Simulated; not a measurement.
# Ga2Y, PBE: a self-consistent calculation at fixed positions

Program: an electronic-structure code (development build), plane waves with its own PAW datasets. The cell is a known structure type with other elements put in, at an estimated volume. It was generated, and needn't be a real material.

## Input

Lengths are in Å, energies in eV and positions fractional. Keys for the starting density, mixing and convergence are left out.

```yaml
crystal:
  lattice:
    - [3.963233, 0.0, 0.0]
    - [-1.981616, 3.432263, 0.0]
    - [0.0, 0.0, 4.261762]
  atoms:
    - { symbol: Ga, position: [0.3333, 0.6667, 0.5] }
    - { symbol: Ga, position: [0.6666, 0.3333, 0.5] }
    - { symbol: "Y", position: [0.0, 0.0, 0.0] }
kpoints:
  mp_grid: { grid: [5, 5, 4], shift: [0.0, 0.0, 0.5] }
magnetization:
  spin_polarized: false
scf:
  occupations: { method: fermi_dirac }
  lower_state_search: "off"
hamiltonian:
  pseudopotentials: { kind: paw }
  xc: pbe
basis:
  ecutwfc: 420
```

## Result

- Free energy: -11416.3663 eV per cell, -3805.4554 eV per atom (its zero depends on the PAW datasets)
- Energy extrapolated to zero smearing: -11416.3489 eV per cell
- Valence electrons: 37
- k-points at the start of the run: 18
- Spin: not polarised

Electrons near each atom are the smooth valence density's integral over a sphere (radii in Å: Ga 1.40, Y 1.40). The spheres may overlap, only waves up to 11 Å⁻¹ are summed, and the values aren't ionic charges.

| Atom | Electrons |
|---|---|
| Ga 1 | 12.52 |
| Ga 2 | 12.52 |
| Y 3 | 8.95 |

Long-wave Fourier components of the smooth valence density, as its integral over the cell times exp(-iG·r), in electrons:

| h k l | d, Å | Re | Im |
|---|---|---|---|
| 0 0 1 | 4.262 | -14.0 | 0.00 |
| 0 1 0 | 3.432 | -3.77 | 0.00 |
| 1 0 0 | 3.432 | -3.78 | 0.00 |
| 1 -1 0 | 3.432 | -3.78 | 0.00 |
| 0 1 1 | 2.673 | 13.0 | 0.00 |
| 0 1 -1 | 2.673 | 13.0 | 0.00 |
| 1 0 1 | 2.673 | 13.0 | 0.00 |
| 1 0 -1 | 2.673 | 13.0 | 0.00 |
| 1 -1 1 | 2.673 | 13.0 | 0.00 |
| 1 -1 -1 | 2.673 | 13.0 | 0.00 |
| 0 0 2 | 2.131 | 17.7 | 0.00 |
| 1 1 0 | 1.982 | 16.4 | 0.00 |
| 1 -2 0 | 1.982 | 16.4 | 0.00 |
| 2 -1 0 | 1.982 | 16.4 | 0.01 |

This state isn't known to be the ground state.
